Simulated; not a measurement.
# Ir3B2Ce, PBE: a self-consistent calculation at fixed positions

Program: an electronic-structure code (development build), plane waves with its own PAW datasets. The cell is strained, with displaced atoms. It was generated, and needn't be a real material.

## Input

Lengths are in Å, energies in eV and positions fractional. Keys for the starting density, mixing and convergence are left out.

```yaml
crystal:
  lattice:
    - [2.837447, 4.928462, 0.002969]
    - [-2.830701, 4.924567, 0.001688]
    - [0.000711, 0.001493, 3.148503]
  atoms:
    - { symbol: Ir, position: [0.49876, 0.529486, 0.507292] }
    - { symbol: Ir, position: [0.50749, 0.998768, 0.52743] }
    - { symbol: Ir, position: [0.995398, 0.490611, 0.480921] }
    - { symbol: B, position: [0.330316, 0.329357, 0.992454] }
    - { symbol: B, position: [0.637753, 0.675561, 0.997941] }
    - { symbol: Ce, position: [0.01509, 0.984461, 0.043683] }
kpoints:
  mp_grid: { grid: [4, 4, 6], shift: [0.5, 0.5, 0.5] }
magnetization:
  spin_polarized: true
scf:
  occupations: { method: fermi_dirac }
hamiltonian:
  pseudopotentials: { kind: paw }
  xc: pbe
basis:
  ecutwfc: 420
```

## Result

- Free energy: -42696.7837 eV per cell, -7116.1306 eV per atom (its zero depends on the PAW datasets)
- Energy extrapolated to zero smearing: -42696.7029 eV per cell
- Valence electrons: 69
- k-points at the start of the run: 48
- Spin: collinear
- Total spin moment of the cell: about -0.7 μB

Electrons near each atom are the smooth valence density's integral over a sphere (radii in Å: Ir 1.40, B 1.15, Ce 1.40). The spheres may overlap, only waves up to 11 Å⁻¹ are summed, and the values aren't ionic charges. The spin moments are the program's own, from other spheres that don't overlap.

| Atom | Electrons | Spin moment, μB |
|---|---|---|
| Ir 1 | 16.22 | 0.02 |
| Ir 2 | 16.16 | 0.02 |
| Ir 3 | 16.05 | 0.02 |
| B 4 | 2.87 | 0.00 |
| B 5 | 3.17 | 0.00 |
| Ce 6 | 9.39 | -0.66 |

Long-wave Fourier components of the smooth valence density, as its integral over the cell times exp(-iG·r), in electrons:

| h k l | d, Å | Re | Im |
|---|---|---|---|
| 1 1 0 | 4.926 | -7.81 | -3.28 |
| 1 0 0 | 4.916 | -8.13 | -0.10 |
| 0 1 0 | 4.910 | -7.44 | 2.67 |
| 0 0 1 | 3.148 | -23.3 | -0.23 |
| 2 1 0 | 2.843 | -2.91 | -0.19 |
| 1 2 0 | 2.840 | -2.51 | 5.66 |
| 1 -1 0 | 2.834 | -3.26 | 2.11 |
| 1 1 1 | 2.654 | 10.9 | 0.80 |
| 1 0 1 | 2.652 | 10.6 | -5.00 |
| 1 1 -1 | 2.652 | 11.1 | 2.95 |
| 0 1 1 | 2.651 | 10.9 | 0.37 |
| 0 1 -1 | 2.650 | 11.0 | -1.97 |
| 1 0 -1 | 2.650 | 10.8 | 2.96 |
| 2 2 0 | 2.463 | 24.9 | -2.22 |

This state isn't known to be the ground state. An open f shell has many self-consistent states, and a run often ends in a higher one.
